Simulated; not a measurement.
# K2TeC2, a composed functional: a self-consistent calculation at fixed positions

Program: an electronic-structure code (development build), plane waves with its own PAW datasets. The cell is a known structure type with other elements put in, at an estimated volume. It was generated, and needn't be a real material.

## Input

Lengths are in Å, energies in eV and positions fractional. Keys for the starting density, mixing and convergence are left out.

```yaml
crystal:
  lattice:
    - [-3.2333, 3.2333, 3.234015]
    - [3.2333, -3.2333, 3.234015]
    - [3.2333, 3.2333, -3.234015]
  atoms:
    - { symbol: K, position: [0.75, 0.25, 0.5] }
    - { symbol: K, position: [0.25, 0.75, 0.5] }
    - { symbol: Te, position: [0.5, 0.5, 0.0] }
    - { symbol: C, position: [0.89724, 0.89724, 0.0] }
    - { symbol: C, position: [0.10276, 0.10276, 0.0] }
kpoints:
  mp_grid: { grid: [2, 2, 2], shift: [0, 0, 0] }
magnetization:
  spin_polarized: false
scf:
  occupations: { method: fermi_dirac }
hamiltonian:
  pseudopotentials: { kind: paw }
  xc:
    exchange: pbe
    correlation: pbe
    exx: { coeff: 0.337, omega: 0.284 }
basis:
  ecutwfc: 420
```

## Result

The hybrid ran on the mesh above. Its free energy and density were then corrected to a 4×4×4 mesh, by adding the change that a PBE run showed between the two meshes.

- Free energy: -10564.3547 eV per cell, -2112.8709 eV per atom (its zero depends on the PAW datasets)
- Valence electrons: 42
- k-points at the start of the run: 4
- Spin: not polarised

Electrons near each atom are the smooth valence density's integral over a sphere (radii in Å: K 1.40, Te 1.40, C 1.06). The spheres may overlap, only waves up to 11 Å⁻¹ are summed, and the values aren't ionic charges.

| Atom | Electrons |
|---|---|
| K 1 | 7.82 |
| K 2 | 7.82 |
| Te 3 | 14.00 |
| C 4 | 3.93 |
| C 5 | 3.93 |

Long-wave Fourier components of the smooth valence density, as its integral over the cell times exp(-iG·r), in electrons:

| h k l | d, Å | Re | Im |
|---|---|---|---|
| 1 0 0 | 4.573 | -7.28 | 0.00 |
| 1 0 -1 | 4.573 | -7.28 | 0.00 |
| 0 1 0 | 4.573 | -7.28 | 0.00 |
| 0 1 -1 | 4.573 | -7.28 | 0.00 |
| 0 0 1 | 4.573 | 5.62 | 0.00 |
| 1 -1 0 | 4.573 | 5.62 | 0.00 |
| 1 1 -1 | 3.234 | 0.96 | 0.00 |
| 1 -1 1 | 3.233 | 25.5 | 0.00 |
| 1 -1 -1 | 3.233 | 25.5 | 0.00 |
| 1 1 -2 | 2.640 | 18.4 | 0.00 |
| 2 0 -1 | 2.640 | 18.4 | 0.00 |
| 0 2 -1 | 2.640 | 18.4 | 0.00 |
| 1 1 0 | 2.640 | 18.4 | 0.00 |
| 0 1 1 | 2.640 | -5.06 | 0.00 |

This state isn't known to be the ground state.
